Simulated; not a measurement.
# Te12Sc12, a composed functional: a self-consistent calculation at fixed positions

Program: an electronic-structure code (development build), plane waves with its own PAW datasets. The cell is a slab in vacuum. It was generated, and needn't be a real material.

## Input

Lengths are in Å, energies in eV and positions fractional. Keys for the starting density, mixing and convergence are left out.

```yaml
crystal:
  lattice:
    - [4.395912, 0.0, 0.0]
    - [-2.229888, -3.838794, 0.0]
    - [0.0, 0.0, 57.87019547]
  atoms:
    - { symbol: Te, position: [0.071528, 0.963778, 0.14688044] }
    - { symbol: Te, position: [0.465333, 0.60318, 0.1994695] }
    - { symbol: Te, position: [0.727496, 0.159858, 0.26419442] }
    - { symbol: Te, position: [0.163297, 0.978117, 0.3259136] }
    - { symbol: Te, position: [0.419277, 0.597617, 0.38214457] }
    - { symbol: Te, position: [0.780427, 0.204482, 0.44588989] }
    - { symbol: Te, position: [0.189706, 0.904305, 0.50706762] }
    - { symbol: Te, position: [0.414623, 0.569864, 0.58012004] }
    - { symbol: Te, position: [0.904046, 0.236066, 0.6317869] }
    - { symbol: Te, position: [0.111855, 0.877467, 0.68942986] }
    - { symbol: Te, position: [0.531776, 0.608218, 0.76219242] }
    - { symbol: Te, position: [0.883217, 0.230557, 0.82345624] }
    - { symbol: Sc, position: [0.744239, 0.13398, 0.17102016] }
    - { symbol: Sc, position: [0.11013, 0.9069, 0.2304635] }
    - { symbol: Sc, position: [0.363614, 0.500704, 0.29585328] }
    - { symbol: Sc, position: [0.744992, 0.249192, 0.35804025] }
    - { symbol: Sc, position: [0.14165, 0.801114, 0.41969438] }
    - { symbol: Sc, position: [0.452575, 0.596312, 0.47656916] }
    - { symbol: Sc, position: [0.824336, 0.231848, 0.54417642] }
    - { symbol: Sc, position: [0.163665, 0.865109, 0.60908406] }
    - { symbol: Sc, position: [0.476353, 0.510924, 0.66698913] }
    - { symbol: Sc, position: [0.909573, 0.305179, 0.72660276] }
    - { symbol: Sc, position: [0.200571, 0.037443, 0.78822435] }
    - { symbol: Sc, position: [0.496934, 0.580053, 0.85311956] }
kpoints:
  mp_grid: { grid: [5, 5, 1], shift: [0.5, 0.5, 0.0] }
magnetization:
  spin_polarized: false
scf:
  occupations: { method: gaussian, width: 0.0264 }
  lower_state_search: "off"
hamiltonian:
  pseudopotentials: { kind: paw }
  xc: { exchange: r2scan, correlation: pbe }
efield:
  axis: 3
  dipole_correction: true
basis:
  ecutwfc: 500
```

## Result

- Free energy: -109640.6006 eV per cell, -4568.3584 eV per atom (its zero depends on the PAW datasets)
- Energy extrapolated to zero smearing: -109640.5958 eV per cell
- Valence electrons: 324
- k-points at the start of the run: 13
- Spin: not polarised

Electrons near each atom are the smooth valence density's integral over a sphere (radii in Å: Te 1.40, Sc 1.40). The spheres may overlap, only waves up to 11 Å⁻¹ are summed, and the values aren't ionic charges.

| Atom | Electrons |
|---|---|
| Te 1 | 14.30 |
| Te 2 | 14.27 |
| Te 3 | 14.18 |
| Te 4 | 14.26 |
| Te 5 | 14.27 |
| Te 6 | 14.26 |
| Te 7 | 14.17 |
| Te 8 | 14.22 |
| Te 9 | 14.30 |
| Te 10 | 14.26 |
| Te 11 | 14.23 |
| Te 12 | 14.20 |
| Sc 13 | 9.66 |
| Sc 14 | 9.24 |
| Sc 15 | 9.33 |
| Sc 16 | 9.38 |
| Sc 17 | 9.39 |
| Sc 18 | 9.31 |
| Sc 19 | 9.17 |
| Sc 20 | 9.50 |
| Sc 21 | 9.42 |
| Sc 22 | 9.21 |
| Sc 23 | 9.40 |
| Sc 24 | 9.18 |

Long-wave Fourier components of the smooth valence density, as its integral over the cell times exp(-iG·r), in electrons:

| h k l | d, Å | Re | Im |
|---|---|---|---|
| 0 0 1 | 57.870 | -100 | -5.66 |
| 0 0 2 | 28.935 | -70.8 | -5.94 |
| 0 0 3 | 19.290 | -26.4 | -1.34 |
| 0 0 4 | 14.467 | -7.14 | 5.90 |
| 0 0 5 | 11.574 | 29.9 | -0.96 |
| 0 0 6 | 9.645 | 30.2 | 12.3 |
| 0 0 7 | 8.267 | 4.87 | -9.63 |
| 0 0 8 | 7.234 | -5.10 | -0.48 |
| 0 0 9 | 6.430 | -16.0 | -8.30 |
| 0 0 10 | 5.787 | -12.1 | 8.68 |
| 0 0 11 | 5.261 | -9.71 | 3.11 |
| 0 0 12 | 4.822 | 10.1 | -17.0 |
| 0 0 13 | 4.452 | 19.2 | 17.9 |
| 0 0 14 | 4.134 | 4.51 | 5.79 |

This state isn't known to be the ground state.
